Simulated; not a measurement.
# Li2As2S4, a composed functional: a self-consistent calculation at fixed positions

Program: an electronic-structure code (development build), plane waves with its own PAW datasets. The cell is a known structure type with other elements put in, then strained and with its atoms displaced. It was generated, and needn't be a real material.

## Input

Lengths are in Å, energies in eV and positions fractional. Keys for the starting density, mixing and convergence are left out.

```yaml
crystal:
  lattice:
    - [5.418897, -0.086735, 0.004145]
    - [-0.23129, 5.072241, -0.105578]
    - [-0.070747, -0.346621, 5.341229]
  atoms:
    - { symbol: Li, position: [0.274132, 0.714655, 0.054047] }
    - { symbol: Li, position: [0.715776, 0.285655, 0.947375] }
    - { symbol: As, position: [0.19859, 0.251512, 0.454892] }
    - { symbol: As, position: [0.809271, 0.752774, 0.543937] }
    - { symbol: S, position: [0.240834, 0.739885, 0.504089] }
    - { symbol: S, position: [0.762424, 0.268707, 0.491467] }
    - { symbol: S, position: [0.256362, 0.261631, 0.028181] }
    - { symbol: S, position: [0.740002, 0.727202, 0.968877] }
kpoints:
  mp_grid: { grid: [2, 3, 2], shift: [0, 0, 0] }
magnetization:
  spin_polarized: false
scf:
  occupations: { method: fermi_dirac }
hamiltonian:
  pseudopotentials: { kind: paw }
  xc:
    exchange: pbe
    correlation: pbe
    exx: [{ coeff: 0.307, omega: 1.173 }, { coeff: 0.135 }]
basis:
  ecutwfc: 420
```

## Result

The hybrid ran on the mesh above. Its free energy and density were then corrected to a 4×4×4 mesh, by adding the change that a PBE run showed between the two meshes.

- Free energy: -13738.2600 eV per cell, -1717.2825 eV per atom (its zero depends on the PAW datasets)
- Valence electrons: 60
- k-points at the start of the run: 8
- Spin: not polarised

Electrons near each atom are the smooth valence density's integral over a sphere (radii in Å: Li 1.40, As 1.40, S 1.32). The spheres may overlap, only waves up to 11 Å⁻¹ are summed, and the values aren't ionic charges.

| Atom | Electrons |
|---|---|
| Li 1 | 2.85 |
| Li 2 | 2.88 |
| As 3 | 13.91 |
| As 4 | 13.92 |
| S 5 | 5.36 |
| S 6 | 5.35 |
| S 7 | 5.34 |
| S 8 | 5.35 |

Long-wave Fourier components of the smooth valence density, as the integral over the cell of the density times exp(-iG·r), in electrons:

| h k l | d, Å | Re | Im |
|---|---|---|---|
| 1 0 0 | 5.409 | 8.02 | -0.25 |
| 0 0 1 | 5.333 | -19.9 | -0.16 |
| 0 1 0 | 5.050 | -2.74 | -0.01 |
| 0 1 -1 | 3.835 | 5.43 | -0.13 |
| 1 0 -1 | 3.830 | -0.69 | 0.10 |
| 1 -1 0 | 3.812 | 17.5 | -0.66 |
| 1 0 1 | 3.766 | -17.2 | 0.18 |
| 1 1 0 | 3.581 | -16.6 | 0.35 |
| 0 1 1 | 3.519 | -7.29 | -0.05 |
| 1 -1 1 | 3.182 | -7.97 | 0.14 |
| 1 1 -1 | 3.077 | 12.6 | -0.66 |
| 1 -1 -1 | 3.027 | -13.1 | -0.01 |
| 1 1 1 | 2.879 | 9.87 | -0.59 |
| 2 0 0 | 2.704 | -26.0 | 0.49 |

This state isn't known to be the ground state.
